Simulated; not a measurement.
# PrPd3, PBE: a self-consistent calculation at fixed positions

Program: an electronic-structure code (development build), plane waves with its own PAW datasets. The cell matches entry 1537925 of the Crystallography Open Database, at 0.969 times its volume per atom.

## Input

Lengths are in Å, energies in eV and positions fractional. Keys for the starting density, mixing and convergence are left out.

```yaml
crystal:
  lattice:
    - [4.09176931, 0.0, 0.0]
    - [0.0, 4.09176931, 0.0]
    - [0.0, 0.0, 4.09176931]
  atoms:
    - { symbol: Pr, position: [0.0, 0.0, 0.0], spin: 2.0 }
    - { symbol: Pd, position: [0.0, 0.5, 0.5], spin: 1.0 }
    - { symbol: Pd, position: [0.5, 0.0, 0.5], spin: 1.0 }
    - { symbol: Pd, position: [0.5, 0.5, 0.0], spin: 1.0 }
kpoints:
  mp_grid: { grid: [5, 5, 5], shift: [0.5, 0.5, 0.5] }
magnetization:
  spin_polarized: true
scf:
  occupations: { method: fermi_dirac, width: 0.0211 }
hamiltonian:
  pseudopotentials: { kind: paw }
  xc: pbe
basis:
  ecutwfc: 420
```

## Result

- Free energy: -27856.0416 eV per cell, -6964.0104 eV per atom (its zero depends on the PAW datasets)
- Energy extrapolated to zero smearing: -27856.0384 eV per cell
- Valence electrons: 67
- k-points at the start of the run: 63 (the crystal's symmetry wasn't imposed)
- Spin: collinear
- Total spin moment of the cell: about 1.6 μB

Electrons near each atom are the smooth valence density's integral over a sphere (radii in Å: Pr 1.40, Pd 1.40). The spheres may overlap, only waves up to 11 Å⁻¹ are summed, and the values aren't ionic charges. The spin moments are the program's own, from other spheres that don't overlap.

| Atom | Electrons | Spin moment, μB |
|---|---|---|
| Pr 1 | 10.67 | 1.72 |
| Pd 2 | 17.38 | -0.05 |
| Pd 3 | 17.38 | -0.05 |
| Pd 4 | 17.38 | -0.04 |

Long-wave Fourier components of the smooth valence density, as its integral over the cell times exp(-iG·r), in electrons:

| h k l | d, Å | Re | Im |
|---|---|---|---|
| 0 0 1 | 4.092 | -6.15 | 0.00 |
| 0 1 0 | 4.092 | -6.15 | 0.00 |
| 1 0 0 | 4.092 | -6.15 | 0.00 |
| 0 1 1 | 2.893 | -6.00 | 0.00 |
| 0 1 -1 | 2.893 | -6.00 | 0.00 |
| 1 0 1 | 2.893 | -6.00 | 0.00 |
| 1 0 -1 | 2.893 | -6.00 | 0.00 |
| 1 1 0 | 2.893 | -6.00 | 0.00 |
| 1 -1 0 | 2.893 | -6.00 | 0.00 |
| 1 1 1 | 2.362 | 31.3 | 0.00 |
| 1 1 -1 | 2.362 | 31.3 | 0.00 |
| 1 -1 1 | 2.362 | 31.3 | 0.00 |
| 1 -1 -1 | 2.362 | 31.3 | 0.00 |
| 0 0 2 | 2.046 | 25.5 | 0.00 |

This state isn't known to be the ground state. An open f shell has many self-consistent states, and a run often ends in a higher one.
